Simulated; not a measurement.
# As6Al4K6, a composed functional: a self-consistent calculation at fixed positions

Program: an electronic-structure code (development build), plane waves with its own PAW datasets. The cell is a slab in vacuum. It was generated, and needn't be a real material.

## Input

Lengths are in Å, energies in eV and positions fractional. Keys for the starting density, mixing and convergence are left out.

```yaml
crystal:
  lattice:
    - [9.529319, 0.0, 0.0]
    - [2.987799, -9.940746, 0.0]
    - [0.0, 0.0, 14.563256]
  atoms:
    - { symbol: As, position: [0.42289, 0.629529, 0.288902] }
    - { symbol: As, position: [0.863088, 0.556381, 0.263612] }
    - { symbol: As, position: [0.105293, 0.226879, 0.144244] }
    - { symbol: As, position: [0.58217, 0.888007, 0.140008] }
    - { symbol: As, position: [0.007153, 0.783627, 0.088591] }
    - { symbol: As, position: [0.638524, 0.309198, 0.150614] }
    - { symbol: Al, position: [0.610988, 0.769955, 0.275254] }
    - { symbol: Al, position: [0.800278, 0.410252, 0.132003] }
    - { symbol: Al, position: [0.651439, 0.460606, 0.2718] }
    - { symbol: Al, position: [0.798252, 0.705097, 0.115418] }
    - { symbol: K, position: [0.200846, 0.481674, 0.167575] }
    - { symbol: K, position: [0.488659, 0.61944, 0.074087] }
    - { symbol: K, position: [0.239015, 0.925893, 0.21849] }
    - { symbol: K, position: [0.413121, 0.185542, 0.049129] }
    - { symbol: K, position: [0.884349, 0.102205, 0.015579] }
    - { symbol: K, position: [0.808147, 0.017647, 0.227314] }
kpoints:
  mp_grid: { grid: [2, 2, 1], shift: [0.5, 0.5, 0.0] }
magnetization:
  spin_polarized: false
scf:
  occupations: { method: fermi_dirac }
  lower_state_search: "off"
hamiltonian:
  pseudopotentials: { kind: paw }
  xc: { exchange: { pbe: 0.39, rpw86: 0.61 }, correlation: pbe }
basis:
  ecutwfc: 420
```

## Result

- Free energy: -40724.9165 eV per cell, -2545.3073 eV per atom (its zero depends on the PAW datasets)
- Energy extrapolated to zero smearing: -40724.7591 eV per cell
- Valence electrons: 156
- k-points at the start of the run: 2
- Spin: not polarised

Electrons near each atom are the smooth valence density's integral over a sphere (radii in Å: As 1.40, Al 1.40, K 1.40). The spheres may overlap, only waves up to 11 Å⁻¹ are summed, and the values aren't ionic charges.

| Atom | Electrons |
|---|---|
| As 1 | 14.02 |
| As 2 | 14.02 |
| As 3 | 13.84 |
| As 4 | 14.22 |
| As 5 | 13.95 |
| As 6 | 14.35 |
| Al 7 | 2.06 |
| Al 8 | 2.35 |
| Al 9 | 2.28 |
| Al 10 | 2.15 |
| K 11 | 7.85 |
| K 12 | 7.87 |
| K 13 | 7.84 |
| K 14 | 7.84 |
| K 15 | 7.83 |
| K 16 | 7.86 |

Long-wave Fourier components of the smooth valence density, as its integral over the cell times exp(-iG·r), in electrons:

| h k l | d, Å | Re | Im |
|---|---|---|---|
| 0 0 1 | 14.563 | 69.8 | -113 |
| 0 1 0 | 9.941 | -6.59 | 9.41 |
| 1 0 0 | 9.126 | -4.01 | 13.3 |
| 0 1 1 | 8.210 | 23.9 | 4.49 |
| 0 1 -1 | 8.210 | 1.19 | -20.2 |
| 1 1 0 | 7.960 | 7.38 | -5.81 |
| 1 0 1 | 7.733 | 13.4 | 10.2 |
| 1 0 -1 | 7.733 | -5.62 | -0.49 |
| 0 0 2 | 7.282 | -34.4 | -72.4 |
| 1 1 1 | 6.985 | -9.63 | 6.84 |
| 1 1 -1 | 6.985 | 11.6 | 11.9 |
| 1 -1 0 | 5.926 | 6.91 | 7.75 |
| 0 1 2 | 5.874 | 7.94 | -23.3 |
| 0 1 -2 | 5.874 | 28.3 | 0.26 |

This state isn't known to be the ground state.
